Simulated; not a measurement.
# Al4Sn4SbIr2Mg, PBE: a self-consistent calculation at fixed positions

Program: an electronic-structure code (development build), plane waves with its own PAW datasets. The cell is a stack of two films. It was generated, and needn't be a real material.

## Input

Lengths are in Å, energies in eV and positions fractional. Keys for the starting density, mixing and convergence are left out.

```yaml
crystal:
  lattice:
    - [4.31038, -0.013454, -0.028482]
    - [2.143538, 3.712379, -0.006023]
    - [-0.115508, 0.038482, 17.321936]
  atoms:
    - { symbol: Al, position: [0.385066, 0.949485, 0.078093] }
    - { symbol: Al, position: [0.657493, 0.339293, 0.260407] }
    - { symbol: Al, position: [0.003511, 0.655634, 0.447635] }
    - { symbol: Al, position: [0.277974, 0.02724, 0.646394] }
    - { symbol: Sn, position: [0.640805, 0.344024, 0.121425] }
    - { symbol: Sn, position: [0.012781, 0.681888, 0.313257] }
    - { symbol: Sn, position: [0.342757, 0.959331, 0.490567] }
    - { symbol: Sn, position: [0.663726, 0.405066, 0.693874] }
    - { symbol: Sb, position: [0.485401, 0.308306, 0.919346] }
    - { symbol: Ir, position: [0.210207, 0.883854, 0.844993] }
    - { symbol: Ir, position: [0.880862, 0.514662, 0.965347] }
    - { symbol: Mg, position: [0.940331, 0.542297, 0.793601] }
kpoints:
  mp_grid: { grid: [5, 5, 1], shift: [0.0, 0.5, 0.5] }
magnetization:
  spin_polarized: false
scf:
  occupations: { method: fermi_dirac }
hamiltonian:
  pseudopotentials: { kind: paw }
  xc: pbe
basis:
  ecutwfc: 420
```

## Result

- Free energy: -58518.9465 eV per cell, -4876.5789 eV per atom (its zero depends on the PAW datasets)
- Energy extrapolated to zero smearing: -58518.8628 eV per cell
- Valence electrons: 127
- k-points at the start of the run: 13
- Spin: not polarised

Electrons near each atom are the smooth valence density's integral over a sphere (radii in Å: Al 1.40, Sn 1.40, Sb 1.40, Ir 1.40, Mg 1.40). The spheres may overlap, only waves up to 11 Å⁻¹ are summed, and the values aren't ionic charges.

| Atom | Electrons |
|---|---|
| Al 1 | 2.18 |
| Al 2 | 2.23 |
| Al 3 | 2.40 |
| Al 4 | 2.16 |
| Sn 5 | 12.57 |
| Sn 6 | 12.53 |
| Sn 7 | 12.43 |
| Sn 8 | 12.54 |
| Sb 9 | 13.48 |
| Ir 10 | 16.00 |
| Ir 11 | 16.07 |
| Mg 12 | 9.46 |

Long-wave Fourier components of the smooth valence density, as its integral over the cell times exp(-iG·r), in electrons:

| h k l | d, Å | Re | Im |
|---|---|---|---|
| 0 0 1 | 17.321 | 25.3 | 21.1 |
| 0 0 2 | 8.660 | 2.56 | 25.0 |
| 0 0 3 | 5.774 | -5.39 | 5.30 |
| 0 0 4 | 4.330 | -1.11 | 5.62 |
| 1 0 0 | 3.739 | 1.46 | 4.53 |
| 1 1 0 | 3.719 | 7.12 | -8.85 |
| 0 1 0 | 3.719 | -21.3 | -0.53 |
| 1 0 -1 | 3.665 | -2.39 | 14.3 |
| 1 0 1 | 3.645 | 3.54 | 9.83 |
| 1 1 -1 | 3.643 | -10.6 | 0.26 |
| 0 1 1 | 3.639 | -16.3 | -16.0 |
| 0 1 -1 | 3.633 | -23.0 | -8.38 |
| 1 1 1 | 3.629 | 20.7 | 8.18 |
| 0 0 5 | 3.464 | -27.7 | 7.99 |

This state isn't known to be the ground state.
